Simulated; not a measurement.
# Cd, PBE: a self-consistent calculation at fixed positions

Program: an electronic-structure code (development build), plane waves with its own PAW datasets. The system is an isolated atom, molecule or cluster in a periodic box.

## Input

Lengths are in Å, energies in eV and positions fractional. Keys for the starting density, mixing and convergence are left out.

```yaml
crystal:
  lattice:
    - [6.319349, 0.0, 0.0]
    - [0.0, 9.628376, 0.0]
    - [0.0, 0.0, 7.382655]
  atoms:
    - { symbol: Cd, position: [0.17164, 0.25154, 0.006534] }
kpoints:
  mp_grid: { grid: [1, 1, 1], shift: [0.0, 0.0, 0.0] }
magnetization:
  spin_polarized: false
scf:
  occupations: { method: fermi_dirac }
  lower_state_search: "off"
hamiltonian:
  pseudopotentials: { kind: paw }
  xc: pbe
basis:
  ecutwfc: 420
```

## Result

- Free energy: -8253.8316 eV per cell, -8253.8316 eV per atom (its zero depends on the PAW datasets)
- Energy extrapolated to zero smearing: -8253.8316 eV per cell
- Valence electrons: 20
- k-points at the start of the run: 1
- Spin: not polarised

Electrons near each atom are the smooth valence density's integral over a sphere (radii in Å: Cd 1.40). The spheres may overlap, only waves up to 11 Å⁻¹ are summed, and the values aren't ionic charges.

| Atom | Electrons |
|---|---|
| Cd 1 | 18.58 |

Long-wave Fourier components of the smooth valence density, as its integral over the cell times exp(-iG·r), in electrons:

| h k l | d, Å | Re | Im |
|---|---|---|---|
| 0 1 0 | 9.628 | -0.18 | -19.1 |
| 0 0 1 | 7.383 | 18.5 | -0.76 |
| 1 0 0 | 6.319 | 8.51 | -15.9 |
| 0 1 1 | 5.859 | -0.90 | -17.7 |
| 0 1 -1 | 5.859 | 0.56 | -17.7 |
| 1 1 0 | 5.283 | -15.3 | -8.02 |
| 1 -1 0 | 5.283 | 15.2 | 8.32 |
| 0 2 0 | 4.814 | -16.9 | 0.33 |
| 1 0 1 | 4.801 | 7.33 | -15.1 |
| 1 0 -1 | 4.801 | 8.55 | -14.5 |
| 1 1 1 | 4.296 | -14.6 | -6.92 |
| 1 1 -1 | 4.296 | -14.0 | -8.09 |
| 1 -1 1 | 4.296 | 14.5 | 7.20 |
| 1 -1 -1 | 4.296 | 13.9 | 8.37 |

This state isn't known to be the ground state.
